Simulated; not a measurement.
# Zn6Lu2, RPBE: a self-consistent calculation at fixed positions

Program: an electronic-structure code (development build), plane waves with its own PAW datasets. The cell is a known structure type with other elements put in, at an estimated volume. It was generated, and needn't be a real material.

## Input

Lengths are in Å, energies in eV and positions fractional. Keys for the starting density, mixing and convergence are left out.

```yaml
crystal:
  lattice:
    - [3.152234, 4.643144, 0.0]
    - [3.152234, -4.643144, 0.0]
    - [0.0, 0.0, -4.212692]
  atoms:
    - { symbol: Zn, position: [0.3079, 0.1179, 0.75] }
    - { symbol: Zn, position: [0.6921, 0.8821, 0.25] }
    - { symbol: Zn, position: [0.1179, 0.3079, 0.25] }
    - { symbol: Zn, position: [0.8821, 0.6921, 0.75] }
    - { symbol: Lu, position: [0.3679, 0.6321, 0.75] }
    - { symbol: Lu, position: [0.6321, 0.3679, 0.25] }
    - { symbol: Zn, position: [0.8249, 0.1751, 0.75] }
    - { symbol: Zn, position: [0.1751, 0.8249, 0.25] }
kpoints:
  mp_grid: { grid: [4, 4, 4], shift: [0.5, 0.5, 0.0] }
magnetization:
  spin_polarized: false
scf:
  occupations: { method: cold, width: 0.0575 }
  lower_state_search: "off"
hamiltonian:
  pseudopotentials: { kind: paw }
  xc: rpbe
basis:
  ecutwfc: 420
```

## Result

- Free energy: -49437.0186 eV per cell, -6179.6273 eV per atom (its zero depends on the PAW datasets)
- Energy extrapolated to zero smearing: -49437.0182 eV per cell
- Valence electrons: 122
- k-points at the start of the run: 18
- Spin: not polarised

Electrons near each atom are the smooth valence density's integral over a sphere (radii in Å: Zn 1.40, Lu 1.40). The spheres may overlap, only waves up to 11 Å⁻¹ are summed, and the values aren't ionic charges.

| Atom | Electrons |
|---|---|
| Zn 1 | 11.54 |
| Zn 2 | 11.54 |
| Zn 3 | 11.54 |
| Zn 4 | 11.54 |
| Lu 5 | 23.12 |
| Lu 6 | 23.12 |
| Zn 7 | 11.49 |
| Zn 8 | 11.49 |

Long-wave Fourier components of the smooth valence density, as the integral over the cell of the density times exp(-iG·r), in electrons:

| h k l | d, Å | Re | Im |
|---|---|---|---|
| 0 1 0 | 5.216 | -11.7 | 0.00 |
| 1 0 0 | 5.216 | -11.7 | 0.00 |
| 1 -1 0 | 4.643 | -0.71 | 0.00 |
| 0 1 1 | 3.277 | -15.5 | 0.00 |
| 0 1 -1 | 3.277 | 15.5 | 0.00 |
| 1 0 1 | 3.277 | 15.5 | 0.00 |
| 1 0 -1 | 3.277 | -15.5 | 0.00 |
| 1 1 0 | 3.152 | 21.7 | 0.00 |
| 1 -1 1 | 3.120 | -16.8 | 0.00 |
| 1 -1 -1 | 3.120 | 16.8 | 0.00 |
| 1 -2 0 | 2.779 | 8.38 | 0.00 |
| 2 -1 0 | 2.779 | 8.38 | 0.00 |
| 0 2 0 | 2.608 | -22.2 | 0.00 |
| 2 0 0 | 2.608 | -22.2 | 0.00 |

This state isn't known to be the ground state.
